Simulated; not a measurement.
# Pt5PMn, a composed functional: a self-consistent calculation at fixed positions

Program: an electronic-structure code (development build), plane waves with its own PAW datasets. The cell is a known structure type with other elements put in, at an estimated volume. It was generated, and needn't be a real material.

## Input

Lengths are in Å, energies in eV and positions fractional. Keys for the starting density, mixing and convergence are left out.

```yaml
crystal:
  lattice:
    - [3.870495, 0.0, 0.0]
    - [0.0, 3.870495, 0.0]
    - [0.0, 0.0, 6.983098]
  atoms:
    - { symbol: Pt, position: [0.0, 0.5, 0.27938] }
    - { symbol: Pt, position: [0.5, 0.0, 0.27938] }
    - { symbol: Pt, position: [0.0, 0.5, 0.72062] }
    - { symbol: Pt, position: [0.5, 0.0, 0.72062] }
    - { symbol: Pt, position: [0.0, 0.0, 0.0] }
    - { symbol: P, position: [0.0, 0.0, 0.5] }
    - { symbol: Mn, position: [0.5, 0.5, 0.0] }
kpoints:
  mp_grid: { grid: [5, 5, 3], shift: [0.5, 0.5, 0.5] }
magnetization:
  spin_polarized: false
scf:
  occupations: { method: fermi_dirac }
  lower_state_search: "off"
hamiltonian:
  pseudopotentials: { kind: paw }
  xc: { exchange: r2scan, correlation: pbe }
basis:
  ecutwfc: 500
```

## Result

- Free energy: -67337.7292 eV per cell, -9619.6756 eV per atom (its zero depends on the PAW datasets)
- Energy extrapolated to zero smearing: -67337.5906 eV per cell
- Valence electrons: 110
- k-points at the start of the run: 12
- Spin: not polarised

Electrons near each atom are the smooth valence density's integral over a sphere (radii in Å: Pt 1.40, P 1.39, Mn 1.40). The spheres may overlap, only waves up to 11 Å⁻¹ are summed, and the values aren't ionic charges.

| Atom | Electrons |
|---|---|
| Pt 1 | 17.20 |
| Pt 2 | 17.20 |
| Pt 3 | 17.20 |
| Pt 4 | 17.20 |
| Pt 5 | 17.17 |
| P 6 | 5.21 |
| Mn 7 | 14.47 |

Long-wave Fourier components of the smooth valence density, as its integral over the cell times exp(-iG·r), in electrons:

| h k l | d, Å | Re | Im |
|---|---|---|---|
| 0 0 1 | 6.983 | 14.1 | 0.00 |
| 0 1 0 | 3.870 | 3.86 | 0.00 |
| 1 0 0 | 3.870 | 3.86 | 0.00 |
| 0 0 2 | 3.491 | -19.9 | 0.00 |
| 0 1 1 | 3.385 | -1.20 | 0.00 |
| 0 1 -1 | 3.385 | -1.20 | 0.00 |
| 1 0 1 | 3.385 | -1.20 | 0.00 |
| 1 0 -1 | 3.385 | -1.20 | 0.00 |
| 1 1 0 | 2.737 | -18.6 | 0.00 |
| 1 -1 0 | 2.737 | -18.6 | 0.00 |
| 0 1 2 | 2.592 | 1.14 | 0.00 |
| 0 1 -2 | 2.592 | 1.14 | 0.00 |
| 1 0 2 | 2.592 | 1.14 | 0.00 |
| 1 0 -2 | 2.592 | 1.14 | 0.00 |

This state isn't known to be the ground state.
